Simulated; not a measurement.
# La2Hg4, PBE: a self-consistent calculation at fixed positions

Program: an electronic-structure code (development build), plane waves with its own PAW datasets. The cell is strained, with displaced atoms. It was generated, and needn't be a real material.

## Input

Lengths are in Å, energies in eV and positions fractional. Keys for the starting density, mixing and convergence are left out.

```yaml
crystal:
  lattice:
    - [2.405098, 4.345982, 0.063826]
    - [-2.519935, 4.46639, 3.651867]
    - [2.527398, -4.362483, 3.534381]
  atoms:
    - { symbol: La, position: [0.01452, 0.984313, 0.007022] }
    - { symbol: La, position: [0.998247, 0.53507, 0.517658] }
    - { symbol: Hg, position: [0.341715, 0.438933, 0.118969] }
    - { symbol: Hg, position: [0.350634, 0.920447, 0.61665] }
    - { symbol: Hg, position: [0.627634, 0.077182, 0.417419] }
    - { symbol: Hg, position: [0.685365, 0.590206, 0.9502] }
kpoints:
  mp_grid: { grid: [4, 3, 3], shift: [0.5, 0.0, 0.0] }
magnetization:
  spin_polarized: false
scf:
  occupations: { method: fermi_dirac }
  lower_state_search: "off"
hamiltonian:
  pseudopotentials: { kind: paw }
  xc: pbe
basis:
  ecutwfc: 420
```

## Result

- Free energy: -67756.6697 eV per cell, -11292.7783 eV per atom (its zero depends on the PAW datasets)
- Energy extrapolated to zero smearing: -67756.5926 eV per cell
- Valence electrons: 102
- k-points at the start of the run: 18
- Spin: not polarised

Electrons near each atom are the smooth valence density's integral over a sphere (radii in Å: La 1.40, Hg 1.40). The spheres may overlap, only waves up to 11 Å⁻¹ are summed, and the values aren't ionic charges.

| Atom | Electrons |
|---|---|
| La 1 | 8.21 |
| La 2 | 8.22 |
| Hg 3 | 18.68 |
| Hg 4 | 18.69 |
| Hg 5 | 18.68 |
| Hg 6 | 18.69 |

Long-wave Fourier components of the smooth valence density, as its integral over the cell times exp(-iG·r), in electrons:

| h k l | d, Å | Re | Im |
|---|---|---|---|
| 0 1 0 | 5.569 | 0.01 | 5.55 |
| 0 0 1 | 5.505 | 1.30 | -2.91 |
| 1 1 -1 | 4.378 | -15.2 | -3.30 |
| 0 1 -1 | 4.345 | -17.7 | -3.50 |
| 1 0 0 | 4.245 | -22.2 | -0.63 |
| 1 1 0 | 4.133 | -5.72 | 0.78 |
| 1 0 -1 | 4.035 | 3.44 | -0.49 |
| 0 1 1 | 3.592 | -45.2 | 10.1 |
| 1 2 -1 | 3.051 | 1.65 | -2.96 |
| 1 1 -2 | 2.991 | -0.20 | 1.01 |
| 1 0 1 | 2.941 | 3.79 | 5.17 |
| 1 -1 0 | 2.924 | -2.52 | -2.85 |
| 1 2 0 | 2.817 | 23.3 | -3.31 |
| 0 2 0 | 2.785 | 32.7 | -3.05 |

This state isn't known to be the ground state.
